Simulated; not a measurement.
# Si2Te4, BLYP: a self-consistent calculation at fixed positions

Program: an electronic-structure code (development build), plane waves with its own PAW datasets. The cell is a known structure type with other elements put in, at an estimated volume, with no exact symmetry. It was generated, and needn't be a real material.

## Input

Lengths are in Å, energies in eV and positions fractional. Keys for the starting density, mixing and convergence are left out.

```yaml
crystal:
  lattice:
    - [-3.66985643, 3.6297011, 3.10975266]
    - [3.64855317, -3.63357864, 3.08929975]
    - [3.65327602, 3.61699822, -3.11430403]
  atoms:
    - { symbol: Si, position: [0.223921, 0.218853, 0.008416] }
    - { symbol: Si, position: [0.732974, 0.785338, 0.021312] }
    - { symbol: Te, position: [0.633492, 0.151102, 0.786482] }
    - { symbol: Te, position: [0.112613, 0.291471, 0.451277] }
    - { symbol: Te, position: [0.365955, 0.889358, 0.204668] }
    - { symbol: Te, position: [0.832737, 0.657814, 0.514989] }
kpoints:
  mp_grid: { grid: [4, 4, 4], shift: [0.0, 0.0, 0.0] }
magnetization:
  spin_polarized: false
scf:
  occupations: { method: fermi_dirac }
  lower_state_search: "off"
hamiltonian:
  pseudopotentials: { kind: paw }
  xc: blyp
basis:
  ecutwfc: 420
```

## Result

- Free energy: -29264.1113 eV per cell, -4877.3519 eV per atom (its zero depends on the PAW datasets)
- Energy extrapolated to zero smearing: -29264.0471 eV per cell
- Valence electrons: 72
- k-points at the start of the run: 36
- Spin: not polarised

Electrons near each atom are the smooth valence density's integral over a sphere (radii in Å: Si 1.40, Te 1.40). The spheres may overlap, only waves up to 11 Å⁻¹ are summed, and the values aren't ionic charges.

| Atom | Electrons |
|---|---|
| Si 1 | 2.85 |
| Si 2 | 2.89 |
| Te 3 | 13.99 |
| Te 4 | 14.04 |
| Te 5 | 14.02 |
| Te 6 | 13.98 |

Long-wave Fourier components of the smooth valence density, as its integral over the cell times exp(-iG·r), in electrons:

| h k l | d, Å | Re | Im |
|---|---|---|---|
| 1 -1 0 | 5.155 | -9.32 | -2.48 |
| 0 0 1 | 5.132 | -13.7 | -2.95 |
| 1 0 -1 | 4.742 | 1.94 | -1.14 |
| 0 1 -1 | 4.714 | 2.05 | 2.88 |
| 0 1 0 | 4.710 | 7.72 | -3.78 |
| 1 0 0 | 4.708 | -0.82 | 2.74 |
| 1 -1 -1 | 3.651 | -15.4 | 1.50 |
| 1 -1 1 | 3.623 | -8.19 | -1.40 |
| 1 1 -1 | 3.099 | 35.3 | 0.93 |
| 2 -1 -1 | 2.896 | -28.7 | -2.58 |
| 1 0 -2 | 2.889 | 22.3 | -1.19 |
| 1 -2 0 | 2.883 | -29.4 | -0.38 |
| 2 -1 0 | 2.882 | 28.7 | 4.72 |
| 1 -2 1 | 2.877 | 27.5 | 1.93 |

This state isn't known to be the ground state.
